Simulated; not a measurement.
# Ca2Au2Bi2, r2SCAN: a self-consistent calculation at fixed positions

Program: an electronic-structure code (development build), plane waves with its own PAW datasets. The cell is strained, with displaced atoms. It was generated, and needn't be a real material.

## Input

Lengths are in Å, energies in eV and positions fractional. Keys for the starting density, mixing and convergence are left out.

```yaml
crystal:
  lattice:
    - [-6.918034, 3.410865, 3.525667]
    - [3.393102, -0.019876, 3.413713]
    - [3.446095, 3.45789, -0.072869]
  atoms:
    - { symbol: Ca, position: [0.95246, 0.958921, 0.010044] }
    - { symbol: Ca, position: [0.495645, 0.535209, 0.454358] }
    - { symbol: Au, position: [0.109239, 0.322143, 0.380688] }
    - { symbol: Au, position: [0.614642, 0.856289, 0.881395] }
    - { symbol: Bi, position: [0.235354, 0.672851, 0.803893] }
    - { symbol: Bi, position: [0.75308, 0.277666, 0.221033] }
kpoints:
  mp_grid: { grid: [3, 4, 4], shift: [0.0, 0.5, 0.0] }
magnetization:
  spin_polarized: false
scf:
  occupations: { method: fermi_dirac, width: 0.1127 }
  lower_state_search: "off"
hamiltonian:
  pseudopotentials: { kind: paw }
  xc: r2scan
basis:
  ecutwfc: 500
```

## Result

- Free energy: -54796.6519 eV per cell, -9132.7753 eV per atom (its zero depends on the PAW datasets)
- Energy extrapolated to zero smearing: -54796.6356 eV per cell
- Valence electrons: 88
- k-points at the start of the run: 24
- Spin: not polarised

Electrons near each atom are the smooth valence density's integral over a sphere (radii in Å: Ca 1.40, Au 1.40, Bi 1.40). The spheres may overlap, only waves up to 11 Å⁻¹ are summed, and the values aren't ionic charges.

| Atom | Electrons |
|---|---|
| Ca 1 | 8.52 |
| Ca 2 | 8.45 |
| Au 3 | 17.91 |
| Au 4 | 17.97 |
| Bi 5 | 12.89 |
| Bi 6 | 12.97 |

Long-wave Fourier components of the smooth valence density, as the integral over the cell of the density times exp(-iG·r), in electrons:

| h k l | d, Å | Re | Im |
|---|---|---|---|
| 1 0 0 | 7.987 | 1.51 | 2.87 |
| 0 0 1 | 4.193 | 5.76 | -2.91 |
| 0 1 0 | 4.154 | -4.05 | 0.60 |
| 1 -1 -1 | 4.119 | -1.44 | 3.08 |
| 1 0 -1 | 4.045 | -9.83 | 27.2 |
| 2 0 0 | 3.993 | -3.10 | -25.6 |
| 1 -1 0 | 3.963 | -1.93 | 32.5 |
| 0 1 1 | 3.933 | -11.9 | 28.0 |
| 1 1 0 | 3.459 | 3.08 | -2.58 |
| 1 0 1 | 3.451 | 3.50 | 1.47 |
| 2 -1 -1 | 3.438 | 3.89 | 2.90 |
| 2 0 -1 | 3.215 | -7.82 | 4.55 |
| 2 -1 0 | 3.151 | 4.61 | -1.33 |
| 1 1 1 | 3.135 | -5.43 | 3.47 |

This state isn't known to be the ground state.
